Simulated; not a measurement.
# O8Na5Sb2, r2SCAN: a self-consistent calculation at fixed positions

Program: an electronic-structure code (development build), plane waves with its own PAW datasets. The cell is a crystal's, with a point defect. It was generated, and needn't be a real material.

## Input

Lengths are in Å, energies in eV and positions fractional. Keys for the starting density, mixing and convergence are left out.

```yaml
crystal:
  lattice:
    - [5.831457, -0.014872, -0.005938]
    - [-0.016925, 6.627161, -0.022516]
    - [-1.816208, -0.012829, 5.175041]
  atoms:
    - { symbol: O, position: [0.228546, 0.355521, 0.474326] }
    - { symbol: O, position: [0.754179, 0.349495, 0.016549] }
    - { symbol: O, position: [0.80224, 0.62401, 0.554684] }
    - { symbol: O, position: [0.249307, 0.658066, 0.962967] }
    - { symbol: Na, position: [0.509244, 0.425004, 0.266121] }
    - { symbol: Na, position: [0.50261, 0.630833, 0.72752] }
    - { symbol: Sb, position: [0.945219, 0.125377, 0.268709] }
    - { symbol: Sb, position: [0.025746, 0.893227, 0.749014] }
    - { symbol: O, position: [0.214221, 0.129336, 0.033631] }
    - { symbol: O, position: [0.770663, 0.109853, 0.48887] }
    - { symbol: O, position: [0.795001, 0.876139, 0.026318] }
    - { symbol: O, position: [0.230438, 0.902452, 0.56076] }
    - { symbol: Na, position: [0.519825, 0.86455, 0.218272] }
    - { symbol: Na, position: [0.523307, 0.111448, 0.78505] }
    - { symbol: Na, position: [0.031586, 0.415097, 0.749151] }
kpoints:
  mp_grid: { grid: [3, 3, 4], shift: [0.5, 0.0, 0.0] }
magnetization:
  spin_polarized: false
scf:
  occupations: { method: fermi_dirac, width: 0.1197 }
  lower_state_search: "off"
hamiltonian:
  pseudopotentials: { kind: paw }
  xc: r2scan
total_charge: -2
basis:
  ecutwfc: 500
```

## Result

- Free energy: -24976.0215 eV per cell, -1665.0681 eV per atom (its zero depends on the PAW datasets)
- Energy extrapolated to zero smearing: -24975.9515 eV per cell
- Valence electrons: 125
- k-points at the start of the run: 19
- Spin: not polarised

Electrons near each atom are the smooth valence density's integral over a sphere (radii in Å: O 0.95, Na 1.40, Sb 1.40). The spheres may overlap, only waves up to 11 Å⁻¹ are summed, and the values aren't ionic charges.

| Atom | Electrons |
|---|---|
| O 1 | 5.61 |
| O 2 | 5.66 |
| O 3 | 5.66 |
| O 4 | 5.71 |
| Na 5 | 8.48 |
| Na 6 | 8.52 |
| Sb 7 | 13.59 |
| Sb 8 | 13.60 |
| O 9 | 5.63 |
| O 10 | 5.85 |
| O 11 | 5.68 |
| O 12 | 5.83 |
| Na 13 | 8.62 |
| Na 14 | 8.64 |
| Na 15 | 8.88 |

Long-wave Fourier components of the smooth valence density, as its integral over the cell times exp(-iG·r), in electrons:

| h k l | d, Å | Re | Im |
|---|---|---|---|
| 0 1 0 | 6.627 | 13.6 | -2.91 |
| 1 0 0 | 5.500 | 6.81 | 2.87 |
| 0 0 1 | 5.173 | 0.41 | 9.18 |
| 1 0 -1 | 4.609 | -12.2 | -8.18 |
| 1 -1 0 | 4.247 | 8.47 | 9.20 |
| 1 1 0 | 4.218 | 14.6 | -3.75 |
| 0 1 -1 | 4.091 | 16.7 | 5.89 |
| 0 1 1 | 4.064 | -11.0 | -2.68 |
| 1 1 -1 | 3.784 | 7.57 | 7.26 |
| 1 -1 -1 | 3.784 | -20.4 | 8.18 |
| 0 2 0 | 3.313 | 6.97 | 4.30 |
| 1 0 1 | 3.266 | 4.21 | 7.60 |
| 1 -1 1 | 2.939 | 8.76 | -8.61 |
| 1 1 1 | 2.920 | -5.33 | -5.24 |

This state isn't known to be the ground state.
